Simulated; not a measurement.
# UO2F2, PBE0: a self-consistent calculation at fixed positions

Program: an electronic-structure code (development build), plane waves with its own PAW datasets. The cell matches entry 9009152 of the Crystallography Open Database, at 1.013 times its volume per atom.

## Input

Lengths are in Å, energies in eV and positions fractional. Keys for the starting density, mixing and convergence are left out.

```yaml
crystal:
  lattice:
    - [2.11238027, 1.21958571, 5.25400099]
    - [-2.11238027, 1.21958571, 5.25400099]
    - [0.0, -2.43917142, 5.25400099]
  atoms:
    - { symbol: U, position: [0.0, 0.0, 0.0] }
    - { symbol: O, position: [0.122, 0.122, 0.122] }
    - { symbol: O, position: [0.878, 0.878, 0.878] }
    - { symbol: F, position: [0.294, 0.294, 0.294] }
    - { symbol: F, position: [0.706, 0.706, 0.706] }
kpoints:
  mp_grid: { grid: [2, 2, 2], shift: [0, 0, 0] }
magnetization:
  spin_polarized: false
scf:
  occupations: { method: gaussian, width: 0.0162 }
hamiltonian:
  pseudopotentials: { kind: paw }
  xc: pbe0
basis:
  ecutwfc: 420
```

## Result

The hybrid ran on the mesh above. Its free energy and density were then corrected to a 5×5×5 mesh, by adding the change that a PBE run showed between the two meshes.

- Free energy: -16841.4081 eV per cell, -3368.2816 eV per atom (its zero depends on the PAW datasets)
- Valence electrons: 40
- k-points at the start of the run: 4
- Spin: not polarised

Electrons near each atom are the smooth valence density's integral over a sphere (radii in Å: U 1.40, O 0.95, F 0.96). The spheres may overlap, only waves up to 11 Å⁻¹ are summed, and the values aren't ionic charges.

| Atom | Electrons |
|---|---|
| U 1 | 11.16 |
| O 2 | 5.62 |
| O 3 | 5.62 |
| F 4 | 6.73 |
| F 5 | 6.73 |

Long-wave Fourier components of the smooth valence density, as the integral over the cell of the density times exp(-iG·r), in electrons:

| h k l | d, Å | Re | Im |
|---|---|---|---|
| 1 1 1 | 5.254 | 11.7 | 0.00 |
| 1 0 0 | 3.564 | 10.7 | 0.00 |
| 0 1 0 | 3.564 | 10.7 | 0.00 |
| 0 0 1 | 3.564 | 10.7 | 0.00 |
| 0 1 1 | 3.319 | -3.22 | 0.00 |
| 1 0 1 | 3.319 | -3.22 | 0.00 |
| 1 1 0 | 3.319 | -3.22 | 0.00 |
| 2 1 1 | 2.681 | 0.78 | 0.00 |
| 1 1 2 | 2.681 | 0.78 | 0.00 |
| 1 2 1 | 2.681 | 0.78 | 0.00 |
| 2 2 2 | 2.627 | 3.82 | 0.00 |
| 1 2 2 | 2.388 | -11.9 | 0.00 |
| 2 1 2 | 2.388 | -11.9 | 0.00 |
| 2 2 1 | 2.388 | -11.9 | 0.00 |

This state isn't known to be the ground state.
